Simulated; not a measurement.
# CH2, r2SCAN: a self-consistent calculation at fixed positions

Program: an electronic-structure code (development build), plane waves with its own PAW datasets. The system is an isolated atom, molecule or cluster in a periodic box.

## Input

Lengths are in Å, energies in eV and positions fractional. Keys for the starting density, mixing and convergence are left out.

```yaml
crystal:
  lattice:
    - [9.066991, 0.0, 0.0]
    - [0.0, 7.523156, 0.0]
    - [0.0, 0.0, 8.444238]
  atoms:
    - { symbol: C, position: [0.531573511, 0.516952894, 0.44636743], spin: 2.0 }
    - { symbol: H, position: [0.587429179, 0.491173048, 0.55363257] }
    - { symbol: H, position: [0.412570821, 0.483047106, 0.460580704] }
kpoints:
  mp_grid: { grid: [1, 1, 1], shift: [0.0, 0.0, 0.0] }
magnetization:
  spin_polarized: true
scf:
  occupations: { method: cold, width: 0.013 }
hamiltonian:
  pseudopotentials: { kind: paw }
  xc: r2scan
basis:
  ecutwfc: 500
```

## Result

- Free energy: -279.5294 eV per cell, -93.1765 eV per atom (its zero depends on the PAW datasets)
- Energy extrapolated to zero smearing: -279.5294 eV per cell
- Valence electrons: 6
- k-points at the start of the run: 1
- Spin: collinear
- Total spin moment of the cell: about 2.0 μB

Electrons near each atom are the smooth valence density's integral over a sphere (radii in Å: C 1.06, H 0.66). The spheres may overlap, only waves up to 11 Å⁻¹ are summed, and the values aren't ionic charges. The spin moments are the program's own, from other spheres that don't overlap.

| Atom | Electrons | Spin moment, μB |
|---|---|---|
| C 1 | 3.78 | 0.34 |
| H 2 | 0.91 | 0.01 |
| H 3 | 0.83 | 0.01 |

Long-wave Fourier components of the smooth valence density, as its integral over the cell times exp(-iG·r), in electrons:

| h k l | d, Å | Re | Im |
|---|---|---|---|
| 1 0 0 | 9.067 | -5.32 | 0.77 |
| 0 0 1 | 8.444 | -5.30 | -1.21 |
| 0 1 0 | 7.523 | -5.43 | 0.27 |
| 1 0 1 | 6.179 | 4.69 | 0.45 |
| 1 0 -1 | 6.179 | 4.72 | -1.78 |
| 1 1 0 | 5.790 | 4.74 | -0.94 |
| 1 -1 0 | 5.790 | 4.90 | -0.43 |
| 0 1 1 | 5.617 | 4.91 | 0.85 |
| 0 1 -1 | 5.617 | 4.73 | -1.31 |
| 1 1 1 | 4.775 | -4.27 | -0.14 |
| 1 1 -1 | 4.775 | -4.15 | 1.78 |
| 1 -1 1 | 4.775 | -4.24 | -0.64 |
| 1 -1 -1 | 4.775 | -4.46 | 1.40 |
| 2 0 0 | 4.534 | 3.67 | -1.21 |

This state isn't known to be the ground state.
